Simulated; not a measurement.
# Hg2Be2O2, r2SCAN: a self-consistent calculation at fixed positions

Program: an electronic-structure code (development build), plane waves with its own PAW datasets. The cell is a known structure type with other elements put in, then strained and with its atoms displaced. It was generated, and needn't be a real material.

## Input

Lengths are in Å, energies in eV and positions fractional. Keys for the starting density, mixing and convergence are left out.

```yaml
crystal:
  lattice:
    - [3.232482, -0.072535, -0.061067]
    - [-0.072535, 3.210142, 0.041499]
    - [-0.140131, 0.095227, 7.534401]
  atoms:
    - { symbol: Hg, position: [0.283597, 0.271616, 0.640215] }
    - { symbol: Hg, position: [0.753625, 0.713075, 0.361594] }
    - { symbol: Be, position: [0.220387, 0.244996, 0.220762] }
    - { symbol: Be, position: [0.717267, 0.753191, 0.782075] }
    - { symbol: O, position: [0.738363, 0.255527, 0.99297] }
    - { symbol: O, position: [0.241405, 0.806583, 0.997215] }
kpoints:
  mp_grid: { grid: [6, 6, 3], shift: [0.0, 0.0, 0.5] }
magnetization:
  spin_polarized: false
scf:
  occupations: { method: fermi_dirac, width: 0.0649 }
  lower_state_search: "off"
hamiltonian:
  pseudopotentials: { kind: paw }
  xc: r2scan
basis:
  ecutwfc: 500
```

## Result

- Free energy: -28971.5679 eV per cell, -4828.5946 eV per atom (its zero depends on the PAW datasets)
- Energy extrapolated to zero smearing: -28971.5569 eV per cell
- Valence electrons: 56
- k-points at the start of the run: 56
- Spin: not polarised

Electrons near each atom are the smooth valence density's integral over a sphere (radii in Å: Hg 1.40, Be 1.31, O 0.95). The spheres may overlap, only waves up to 11 Å⁻¹ are summed, and the values aren't ionic charges.

| Atom | Electrons |
|---|---|
| Hg 1 | 18.77 |
| Hg 2 | 18.76 |
| Be 3 | 1.56 |
| Be 4 | 1.65 |
| O 5 | 5.35 |
| O 6 | 5.35 |

Long-wave Fourier components of the smooth valence density, as its integral over the cell times exp(-iG·r), in electrons:

| h k l | d, Å | Re | Im |
|---|---|---|---|
| 0 0 1 | 7.529 | -11.4 | 0.48 |
| 0 0 2 | 3.764 | 3.19 | 0.70 |
| 1 0 0 | 3.228 | -2.61 | 0.29 |
| 0 1 0 | 3.207 | -3.40 | -0.50 |
| 1 0 -1 | 3.007 | -16.6 | 2.20 |
| 0 1 1 | 2.977 | 22.3 | 0.68 |
| 1 0 1 | 2.929 | 19.1 | -2.69 |
| 0 1 -1 | 2.925 | -13.6 | -1.09 |
| 0 0 3 | 2.510 | 25.9 | 0.40 |
| 1 0 -2 | 2.496 | 20.9 | -2.22 |
| 0 1 2 | 2.471 | -17.9 | -0.91 |
| 0 1 -2 | 2.412 | 20.9 | 0.96 |
| 1 0 2 | 2.407 | -19.3 | 2.47 |
| 1 -1 0 | 2.327 | 12.3 | -4.88 |

This state isn't known to be the ground state.
